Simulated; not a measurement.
# Cu2O4Ag2, PBE: a self-consistent calculation at fixed positions

Program: an electronic-structure code (development build), plane waves with its own PAW datasets. The cell matches entry 3000419 of the Crystallography Open Database, at 0.969 times its volume per atom.

## Input

Lengths are in Å, energies in eV and positions fractional. Keys for the starting density, mixing and convergence are left out.

```yaml
crystal:
  lattice:
    - [3.00720368, 0.0, 0.0]
    - [-1.50360184, 2.60431359, 0.0]
    - [0.0, 0.0, 12.26531411]
  atoms:
    - { symbol: Cu, position: [0.0, 0.0, 0.0] }
    - { symbol: Cu, position: [0.0, 0.0, 0.5] }
    - { symbol: O, position: [0.33333, 0.66667, 0.08333] }
    - { symbol: O, position: [0.66667, 0.33333, 0.58333] }
    - { symbol: O, position: [0.33333, 0.66667, 0.41667] }
    - { symbol: O, position: [0.66667, 0.33333, 0.91667] }
    - { symbol: Ag, position: [0.33333, 0.66667, 0.25] }
    - { symbol: Ag, position: [0.66667, 0.33333, 0.75] }
kpoints:
  mp_grid: { grid: [7, 7, 2], shift: [0.0, 0.0, 0.0] }
magnetization:
  spin_polarized: false
scf:
  occupations: { method: gaussian, width: 0.1311 }
  lower_state_search: "off"
hamiltonian:
  pseudopotentials: { kind: paw }
  xc: pbe
basis:
  ecutwfc: 420
```

## Result

- Free energy: -30693.7414 eV per cell, -3836.7177 eV per atom (its zero depends on the PAW datasets)
- Energy extrapolated to zero smearing: -30693.7075 eV per cell
- Valence electrons: 100
- k-points at the start of the run: 16
- Spin: not polarised

Electrons near each atom are the smooth valence density's integral over a sphere (radii in Å: Cu 1.40, O 0.95, Ag 1.40). The spheres may overlap, only waves up to 11 Å⁻¹ are summed, and the values aren't ionic charges.

| Atom | Electrons |
|---|---|
| Cu 1 | 19.07 |
| Cu 2 | 19.07 |
| O 3 | 5.60 |
| O 4 | 5.60 |
| O 5 | 5.60 |
| O 6 | 5.60 |
| Ag 7 | 18.17 |
| Ag 8 | 18.17 |

Long-wave Fourier components of the smooth valence density, as the integral over the cell of the density times exp(-iG·r), in electrons:

| h k l | d, Å | Re | Im |
|---|---|---|---|
| 0 0 2 | 6.133 | 12.3 | 0.00 |
| 0 0 4 | 3.066 | 45.8 | 0.00 |
| 0 1 0 | 2.604 | 7.77 | 0.00 |
| 1 0 0 | 2.604 | 7.77 | 0.00 |
| 1 -1 0 | 2.604 | 7.77 | 0.00 |
| 0 1 1 | 2.547 | 25.8 | 0.00 |
| 0 1 -1 | 2.547 | -25.8 | 0.00 |
| 1 0 1 | 2.547 | -25.8 | 0.00 |
| 1 0 -1 | 2.547 | 25.8 | 0.00 |
| 1 -1 1 | 2.547 | 25.8 | 0.00 |
| 1 -1 -1 | 2.547 | -25.8 | 0.00 |
| 0 1 2 | 2.397 | 32.4 | 0.00 |
| 0 1 -2 | 2.397 | 32.4 | 0.00 |
| 1 0 2 | 2.397 | 32.4 | 0.00 |

This state isn't known to be the ground state.
